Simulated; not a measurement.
# Na6P2Se8, r2SCAN: a self-consistent calculation at fixed positions

Program: an electronic-structure code (development build), plane waves with its own PAW datasets. The cell is a known structure type with other elements put in, then strained and with its atoms displaced. It was generated, and needn't be a real material.

## Input

Lengths are in Å, energies in eV and positions fractional. Keys for the starting density, mixing and convergence are left out.

```yaml
crystal:
  lattice:
    - [7.227056, -0.031597, -0.124863]
    - [-0.031597, 7.372952, -0.015172]
    - [-0.127097, -0.015443, 7.211644]
  atoms:
    - { symbol: Na, position: [0.992589, 0.502072, 0.436684] }
    - { symbol: Na, position: [0.515991, 0.007138, 0.564621] }
    - { symbol: Na, position: [0.488303, 0.987755, 0.107571] }
    - { symbol: Na, position: [0.997099, 0.507857, 0.915809] }
    - { symbol: Na, position: [0.99347, 0.980158, 0.997221] }
    - { symbol: Na, position: [0.496934, 0.50826, 0.508209] }
    - { symbol: P, position: [0.003689, 0.994793, 0.493457] }
    - { symbol: P, position: [0.495595, 0.521098, 0.003672] }
    - { symbol: Se, position: [0.320909, 0.34041, 0.157417] }
    - { symbol: Se, position: [0.351931, 0.691838, 0.837328] }
    - { symbol: Se, position: [0.679221, 0.632332, 0.168179] }
    - { symbol: Se, position: [0.656511, 0.326884, 0.823793] }
    - { symbol: Se, position: [0.838164, 0.153855, 0.343172] }
    - { symbol: Se, position: [0.81837, 0.808411, 0.68118] }
    - { symbol: Se, position: [0.175705, 0.835301, 0.344029] }
    - { symbol: Se, position: [0.143917, 0.1762, 0.651491] }
kpoints:
  mp_grid: { grid: [3, 3, 3], shift: [0.0, 0.0, 0.5] }
magnetization:
  spin_polarized: false
scf:
  occupations: { method: gaussian, width: 0.0304 }
  lower_state_search: "off"
hamiltonian:
  pseudopotentials: { kind: paw }
  xc: r2scan
basis:
  ecutwfc: 500
```

## Result

- Free energy: -54286.4945 eV per cell, -3392.9059 eV per atom (its zero depends on the PAW datasets)
- Energy extrapolated to zero smearing: -54286.4945 eV per cell
- Valence electrons: 192
- k-points at the start of the run: 14
- Spin: not polarised

Electrons near each atom are the smooth valence density's integral over a sphere (radii in Å: Na 1.40, P 1.39, Se 1.40). The spheres may overlap, only waves up to 11 Å⁻¹ are summed, and the values aren't ionic charges.

| Atom | Electrons |
|---|---|
| Na 1 | 8.22 |
| Na 2 | 8.24 |
| Na 3 | 8.21 |
| Na 4 | 8.25 |
| Na 5 | 8.21 |
| Na 6 | 8.22 |
| P 7 | 5.90 |
| P 8 | 5.90 |
| Se 9 | 15.20 |
| Se 10 | 15.37 |
| Se 11 | 15.51 |
| Se 12 | 15.12 |
| Se 13 | 15.44 |
| Se 14 | 15.08 |
| Se 15 | 15.34 |
| Se 16 | 15.40 |

Long-wave Fourier components of the smooth valence density, as the integral over the cell of the density times exp(-iG·r), in electrons:

| h k l | d, Å | Re | Im |
|---|---|---|---|
| 0 1 0 | 7.373 | -2.28 | 3.12 |
| 1 0 0 | 7.223 | 0.00 | 2.48 |
| 0 0 1 | 7.208 | -3.08 | 0.97 |
| 1 0 -1 | 5.194 | -15.4 | -0.47 |
| 1 -1 0 | 5.183 | 18.6 | -0.17 |
| 0 1 -1 | 5.166 | -18.2 | 4.72 |
| 0 1 1 | 5.143 | -21.8 | 1.70 |
| 1 1 0 | 5.137 | 17.8 | -5.59 |
| 1 0 1 | 5.016 | -23.3 | -1.28 |
| 1 -1 -1 | 4.252 | 3.75 | -3.28 |
| 1 1 -1 | 4.240 | -0.06 | 2.72 |
| 1 -1 1 | 4.165 | 0.47 | -2.62 |
| 1 1 1 | 4.129 | 0.28 | 0.75 |
| 0 2 0 | 3.686 | -2.08 | -1.40 |

This state isn't known to be the ground state.
